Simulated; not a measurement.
# Lu12Si12Mg6, r2SCAN: a self-consistent calculation at fixed positions

Program: an electronic-structure code (development build), plane waves with its own PAW datasets. The cell is a slab in vacuum. It was generated, and needn't be a real material.

## Input

Lengths are in Å, energies in eV and positions fractional. Keys for the starting density, mixing and convergence are left out.

```yaml
crystal:
  lattice:
    - [5.527933, 0.0, 0.0]
    - [-1.49408, 3.74717, 0.0]
    - [0.0, 0.0, 43.33331174]
  atoms:
    - { symbol: Lu, position: [0.787363, 0.124759, 0.19673105] }
    - { symbol: Lu, position: [0.148967, 0.810865, 0.30543548] }
    - { symbol: Lu, position: [0.522204, 0.532456, 0.41617091] }
    - { symbol: Lu, position: [0.877066, 0.232932, 0.52260589] }
    - { symbol: Lu, position: [0.264385, 0.952607, 0.63314463] }
    - { symbol: Lu, position: [0.610326, 0.67308, 0.74115041] }
    - { symbol: Lu, position: [0.56175, 0.527742, 0.26139739] }
    - { symbol: Lu, position: [0.944848, 0.27509, 0.3668628] }
    - { symbol: Lu, position: [0.323329, 0.960161, 0.47727627] }
    - { symbol: Lu, position: [0.695715, 0.645936, 0.58804975] }
    - { symbol: Lu, position: [0.044565, 0.350549, 0.69287681] }
    - { symbol: Lu, position: [0.412998, 0.060325, 0.80384606] }
    - { symbol: Si, position: [0.364588, 0.463038, 0.19615394] }
    - { symbol: Si, position: [0.752795, 0.144402, 0.3031883] }
    - { symbol: Si, position: [0.119887, 0.827735, 0.41898778] }
    - { symbol: Si, position: [0.458996, 0.54946, 0.52416278] }
    - { symbol: Si, position: [0.843608, 0.209864, 0.63371617] }
    - { symbol: Si, position: [0.228292, 0.911207, 0.74302832] }
    - { symbol: Si, position: [0.008069, 0.311428, 0.25988411] }
    - { symbol: Si, position: [0.36021, 0.95899, 0.37274333] }
    - { symbol: Si, position: [0.73109, 0.65502, 0.47638185] }
    - { symbol: Si, position: [0.141892, 0.398875, 0.58412321] }
    - { symbol: Si, position: [0.490115, 0.090252, 0.69399113] }
    - { symbol: Si, position: [0.859484, 0.765329, 0.80276978] }
    - { symbol: Mg, position: [0.160849, 0.864621, 0.22813129] }
    - { symbol: Mg, position: [0.542845, 0.55066, 0.33492349] }
    - { symbol: Mg, position: [0.928343, 0.264566, 0.44577304] }
    - { symbol: Mg, position: [0.268287, 0.938581, 0.55915926] }
    - { symbol: Mg, position: [0.641322, 0.625403, 0.66149049] }
    - { symbol: Mg, position: [0.033631, 0.324738, 0.77696894] }
kpoints:
  mp_grid: { grid: [4, 5, 1], shift: [0.0, 0.0, 0.0] }
magnetization:
  spin_polarized: false
scf:
  occupations: { method: fermi_dirac }
  lower_state_search: "off"
hamiltonian:
  pseudopotentials: { kind: paw }
  xc: r2scan
efield:
  axis: 3
  dipole_correction: true
basis:
  ecutwfc: 500
```

## Result

- Free energy: -196163.6224 eV per cell, -6538.7874 eV per atom (its zero depends on the PAW datasets)
- Energy extrapolated to zero smearing: -196163.3465 eV per cell
- Valence electrons: 408
- k-points at the start of the run: 11
- Spin: not polarised

Electrons near each atom are the smooth valence density's integral over a sphere (radii in Å: Lu 1.40, Si 1.40, Mg 1.40). The spheres may overlap, only waves up to 11 Å⁻¹ are summed, and the values aren't ionic charges.

| Atom | Electrons |
|---|---|
| Lu 1 | 22.78 |
| Lu 2 | 22.95 |
| Lu 3 | 22.95 |
| Lu 4 | 22.88 |
| Lu 5 | 22.93 |
| Lu 6 | 22.92 |
| Lu 7 | 22.91 |
| Lu 8 | 22.86 |
| Lu 9 | 22.95 |
| Lu 10 | 22.91 |
| Lu 11 | 22.89 |
| Lu 12 | 22.82 |
| Si 13 | 3.22 |
| Si 14 | 3.63 |
| Si 15 | 3.61 |
| Si 16 | 3.44 |
| Si 17 | 3.52 |
| Si 18 | 3.48 |
| Si 19 | 3.63 |
| Si 20 | 3.50 |
| Si 21 | 3.53 |
| Si 22 | 3.54 |
| Si 23 | 3.52 |
| Si 24 | 3.32 |
| Mg 25 | 9.24 |
| Mg 26 | 9.16 |
| Mg 27 | 9.31 |
| Mg 28 | 9.38 |
| Mg 29 | 9.34 |
| Mg 30 | 9.31 |

Long-wave Fourier components of the smooth valence density, as its integral over the cell times exp(-iG·r), in electrons:

| h k l | d, Å | Re | Im |
|---|---|---|---|
| 0 0 1 | 43.333 | -176 | 0.76 |
| 0 0 2 | 21.667 | -81.8 | -0.21 |
| 0 0 3 | 14.444 | 9.62 | 1.80 |
| 0 0 4 | 10.833 | 44.6 | -1.12 |
| 0 0 5 | 8.667 | 29.0 | -6.54 |
| 0 0 6 | 7.222 | -4.54 | 10.4 |
| 0 0 7 | 6.191 | -27.7 | -3.33 |
| 0 0 8 | 5.417 | -18.5 | -2.65 |
| 1 0 0 | 5.135 | -13.8 | 6.11 |
| 1 0 1 | 5.099 | 11.2 | -10.6 |
| 1 0 -1 | 5.099 | -18.7 | 16.1 |
| 1 0 2 | 4.996 | 25.0 | -12.9 |
| 1 0 -2 | 4.996 | -8.17 | 9.13 |
| 1 0 3 | 4.838 | 12.0 | -6.29 |

This state isn't known to be the ground state.
